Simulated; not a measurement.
# Ba4Co2W2O12, PBE +U: a self-consistent calculation at fixed positions

Program: an electronic-structure code (development build), plane waves with its own PAW datasets. The cell is a known structure type with other elements put in, at an estimated volume. It was generated, and needn't be a real material.

## Input

Lengths are in Å, energies in eV and positions fractional. Keys for the starting density, mixing and convergence are left out.

```yaml
crystal:
  lattice:
    - [4.06725771, 4.06725771, 8.13451542]
    - [8.13451542, 4.06725771, 4.06725771]
    - [4.06725771, 8.13451542, 4.06725771]
  atoms:
    - { symbol: Ba, position: [0.125, 0.125, 0.125] }
    - { symbol: Ba, position: [0.625, 0.625, 0.625] }
    - { symbol: Ba, position: [0.375, 0.375, 0.375] }
    - { symbol: Ba, position: [0.875, 0.875, 0.875] }
    - { symbol: Co, position: [0.0, 0.0, 0.0] }
    - { symbol: Co, position: [0.5, 0.5, 0.5] }
    - { symbol: W, position: [0.25, 0.25, 0.25] }
    - { symbol: W, position: [0.75, 0.75, 0.75] }
    - { symbol: O, position: [0.368985, 0.893045, 0.368985] }
    - { symbol: O, position: [0.868985, 0.393045, 0.868985] }
    - { symbol: O, position: [0.368985, 0.368985, 0.893045] }
    - { symbol: O, position: [0.868985, 0.868985, 0.393045] }
    - { symbol: O, position: [0.131015, 0.606955, 0.131015] }
    - { symbol: O, position: [0.631015, 0.106955, 0.631015] }
    - { symbol: O, position: [0.131015, 0.131015, 0.606955] }
    - { symbol: O, position: [0.631015, 0.631015, 0.106955] }
    - { symbol: O, position: [0.393045, 0.868985, 0.868985] }
    - { symbol: O, position: [0.893045, 0.368985, 0.368985] }
    - { symbol: O, position: [0.106955, 0.631015, 0.631015] }
    - { symbol: O, position: [0.606955, 0.131015, 0.131015] }
kpoints:
  mp_grid: { grid: [4, 4, 4], shift: [0.5, 0.5, 0.5] }
magnetization:
  spin_polarized: true
scf:
  occupations: { method: fermi_dirac, width: 0.0169 }
hamiltonian:
  pseudopotentials: { kind: paw }
  xc: pbe
  hubbard:
    projectors: all-electron-ortho-atomic
    sites:
      - { species: Co, l: d, u: 4.42, j: 0.56 }
      - { species: W, l: d, u: 3.93, j: 0.99 }
basis:
  ecutwfc: 420
```

## Result

- Free energy: -61637.6072 eV per cell, -3081.8804 eV per atom (its zero depends on the PAW datasets)
- Energy extrapolated to zero smearing: -61637.6072 eV per cell
- Valence electrons: 174
- k-points at the start of the run: 32 (the crystal's symmetry wasn't imposed)
- Spin: collinear
- Total spin moment of the cell: about 0.0 μB

Electrons near each atom are the smooth valence density's integral over a sphere (radii in Å: Ba 1.40, Co 1.39, W 1.40, O 0.95). The spheres may overlap, only waves up to 11 Å⁻¹ are summed, and the values aren't ionic charges. The spin moments are the program's own, from other spheres that don't overlap.

| Atom | Electrons | Spin moment, μB |
|---|---|---|
| Ba 1 | 7.42 | 0.00 |
| Ba 2 | 7.42 | 0.00 |
| Ba 3 | 7.42 | 0.00 |
| Ba 4 | 7.42 | 0.00 |
| Co 5 | 16.26 | -2.61 |
| Co 6 | 16.26 | 2.61 |
| W 7 | 13.39 | 0.00 |
| W 8 | 13.39 | 0.00 |
| O 9 | 5.74 | 0.03 |
| O 10 | 5.74 | -0.03 |
| O 11 | 5.74 | 0.03 |
| O 12 | 5.74 | -0.03 |
| O 13 | 5.74 | -0.03 |
| O 14 | 5.74 | 0.03 |
| O 15 | 5.74 | -0.03 |
| O 16 | 5.74 | 0.03 |
| O 17 | 5.74 | -0.03 |
| O 18 | 5.74 | 0.03 |
| O 19 | 5.74 | 0.03 |
| O 20 | 5.74 | -0.03 |

Long-wave Fourier components of the smooth valence density, as its integral over the cell times exp(-iG·r), in electrons:

| h k l | d, Å | Re | Im |
|---|---|---|---|
| 2 2 2 | 4.697 | 3.98 | 0.00 |
| 0 1 1 | 4.697 | 3.97 | 0.00 |
| 1 0 1 | 4.697 | 3.98 | 0.00 |
| 1 1 0 | 4.697 | 3.97 | 0.00 |
| 1 1 2 | 4.067 | 46.3 | 0.00 |
| 1 2 1 | 4.067 | 46.3 | 0.00 |
| 2 1 1 | 4.067 | 46.3 | 0.00 |
| 2 2 1 | 3.732 | -0.02 | 0.00 |
| 1 2 2 | 3.732 | -0.02 | 0.00 |
| 2 3 2 | 3.131 | -0.03 | 0.00 |
| 3 3 3 | 3.131 | -0.03 | 0.00 |
| 2 3 3 | 2.876 | 33.3 | 0.00 |
| 3 2 3 | 2.876 | 33.3 | 0.00 |
| 3 3 2 | 2.876 | 33.3 | 0.00 |

This state isn't known to be the ground state.
